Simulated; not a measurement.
# Te4Ho2Br4, PBE: a self-consistent calculation at fixed positions

Program: an electronic-structure code (development build), plane waves with its own PAW datasets. The cell is a known structure type with other elements put in, at an estimated volume. It was generated, and needn't be a real material.

## Input

Lengths are in Å, energies in eV and positions fractional. Keys for the starting density, mixing and convergence are left out.

```yaml
crystal:
  lattice:
    - [7.21969176, 0.0, 0.0]
    - [3.60984588, -6.77188602, 0.0]
    - [2.64816785, 0.0, -6.80273128]
  atoms:
    - { symbol: Te, position: [0.1343, 0.0, 0.6549] }
    - { symbol: Te, position: [0.8657, 0.0, 0.3451] }
    - { symbol: Ho, position: [0.1415, 0.717, 0.0] }
    - { symbol: Ho, position: [0.8585, 0.283, 0.0] }
    - { symbol: Te, position: [0.6537, 0.0, 0.125] }
    - { symbol: Te, position: [0.3463, 0.0, 0.875] }
    - { symbol: Br, position: [0.4366, 0.5846, 0.2549] }
    - { symbol: Br, position: [0.9788, 0.5846, 0.7451] }
    - { symbol: Br, position: [0.5634, 0.4154, 0.7451] }
    - { symbol: Br, position: [0.0212, 0.4154, 0.2549] }
kpoints:
  mp_grid: { grid: [3, 3, 3], shift: [0.0, 0.5, 0.0] }
magnetization:
  spin_polarized: true
scf:
  occupations: { method: fermi_dirac }
hamiltonian:
  pseudopotentials: { kind: paw }
  xc: pbe
basis:
  ecutwfc: 420
```

## Result

- Free energy: -61700.7293 eV per cell, -6170.0729 eV per atom (its zero depends on the PAW datasets)
- Energy extrapolated to zero smearing: -61700.5941 eV per cell
- Valence electrons: 134
- k-points at the start of the run: 14 (the crystal's symmetry wasn't imposed)
- Spin: collinear
- Total spin moment of the cell: about 7.7 μB

Electrons near each atom are the smooth valence density's integral over a sphere (radii in Å: Te 1.40, Ho 1.40, Br 1.40). The spheres may overlap, only waves up to 11 Å⁻¹ are summed, and the values aren't ionic charges. The spin moments are the program's own, from other spheres that don't overlap.

| Atom | Electrons | Spin moment, μB |
|---|---|---|
| Te 1 | 14.13 | 0.02 |
| Te 2 | 14.13 | 0.02 |
| Ho 3 | 18.81 | 3.70 |
| Ho 4 | 18.81 | 3.70 |
| Te 5 | 14.14 | 0.02 |
| Te 6 | 14.14 | 0.02 |
| Br 7 | 6.05 | 0.02 |
| Br 8 | 6.05 | 0.02 |
| Br 9 | 6.05 | 0.02 |
| Br 10 | 6.05 | 0.02 |

Long-wave Fourier components of the smooth valence density, as its integral over the cell times exp(-iG·r), in electrons:

| h k l | d, Å | Re | Im |
|---|---|---|---|
| 0 0 1 | 6.803 | 40.8 | 0.00 |
| 0 1 0 | 6.772 | 28.0 | 0.00 |
| 1 0 0 | 6.025 | 26.4 | 0.00 |
| 1 1 0 | 6.025 | 26.4 | 0.00 |
| 1 0 1 | 5.480 | 28.1 | 0.00 |
| 1 1 1 | 5.480 | 28.1 | 0.00 |
| 0 1 1 | 4.799 | -2.63 | 0.00 |
| 0 1 -1 | 4.799 | -2.63 | 0.00 |
| 1 0 -1 | 3.922 | -20.6 | 0.00 |
| 1 1 -1 | 3.922 | -20.6 | 0.00 |
| 1 2 0 | 3.749 | -26.4 | 0.00 |
| 1 -1 0 | 3.749 | -26.4 | 0.00 |
| 1 2 1 | 3.606 | -6.46 | 0.00 |
| 1 -1 1 | 3.606 | -6.46 | 0.00 |

This state isn't known to be the ground state. An open f shell has many self-consistent states, and a run often ends in a higher one.
